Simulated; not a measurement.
# F5NaMnCs2, a composed functional: a self-consistent calculation at fixed positions

Program: an electronic-structure code (development build), plane waves with its own PAW datasets. The cell is a crystal's, with a point defect. It was generated, and needn't be a real material.

## Input

Lengths are in Å, energies in eV and positions fractional. Keys for the starting density, mixing and convergence are left out.

```yaml
crystal:
  lattice:
    - [-0.040274, 4.316095, 4.332853]
    - [4.305679, -0.017851, 4.310431]
    - [4.291061, 4.279055, -0.003233]
  atoms:
    - { symbol: F, position: [0.734302, 0.219496, 0.267208] }
    - { symbol: F, position: [0.254571, 0.78029, 0.180227] }
    - { symbol: F, position: [0.791675, 0.207448, 0.78333] }
    - { symbol: F, position: [0.22708, 0.210096, 0.783913] }
    - { symbol: F, position: [0.788955, 0.805427, 0.223228] }
    - { symbol: Na, position: [0.518547, 0.516644, 0.470938] }
    - { symbol: Mn, position: [0.007071, 0.000825, 0.990514] }
    - { symbol: Cs, position: [0.256149, 0.286215, 0.21355] }
    - { symbol: Cs, position: [0.759737, 0.777015, 0.736864] }
kpoints:
  mp_grid: { grid: [4, 4, 4], shift: [0.5, 0.5, 0.5] }
magnetization:
  spin_polarized: false
scf:
  occupations: { method: fermi_dirac }
  lower_state_search: "off"
hamiltonian:
  pseudopotentials: { kind: paw }
  xc: { exchange: { rpbe: 0.14, rpw86: 0.86 }, correlation: lda }
basis:
  ecutwfc: 420
```

## Result

- Free energy: -21144.4964 eV per cell, -2349.3885 eV per atom (its zero depends on the PAW datasets)
- Energy extrapolated to zero smearing: -21144.2784 eV per cell
- Valence electrons: 77
- k-points at the start of the run: 32
- Spin: not polarised

Electrons near each atom are the smooth valence density's integral over a sphere (radii in Å: F 0.96, Na 1.40, Mn 1.40, Cs 1.40). The spheres may overlap, only waves up to 11 Å⁻¹ are summed, and the values aren't ionic charges.

| Atom | Electrons |
|---|---|
| F 1 | 6.73 |
| F 2 | 6.75 |
| F 3 | 6.77 |
| F 4 | 6.75 |
| F 5 | 6.79 |
| Na 6 | 8.28 |
| Mn 7 | 15.60 |
| Cs 8 | 6.72 |
| Cs 9 | 6.73 |

Long-wave Fourier components of the smooth valence density, as its integral over the cell times exp(-iG·r), in electrons:

| h k l | d, Å | Re | Im |
|---|---|---|---|
| 1 0 0 | 5.022 | 8.61 | 6.56 |
| 0 1 0 | 4.988 | 12.8 | -5.74 |
| 0 0 1 | 4.965 | 11.9 | -6.66 |
| 1 1 1 | 4.960 | 12.1 | -6.48 |
| 1 1 0 | 4.323 | 17.0 | 1.89 |
| 0 1 1 | 4.318 | 28.1 | 2.32 |
| 1 0 1 | 4.306 | 17.0 | -1.01 |
| 1 -1 0 | 3.069 | 18.5 | 2.75 |
| 1 0 -1 | 3.064 | 17.7 | -8.16 |
| 2 1 1 | 3.058 | 8.45 | 2.46 |
| 1 2 1 | 3.046 | 19.7 | -2.55 |
| 0 1 -1 | 3.044 | 8.62 | -2.03 |
| 1 1 2 | 3.030 | 18.9 | -0.99 |
| 1 -1 -1 | 2.618 | 4.50 | -4.94 |

This state isn't known to be the ground state.
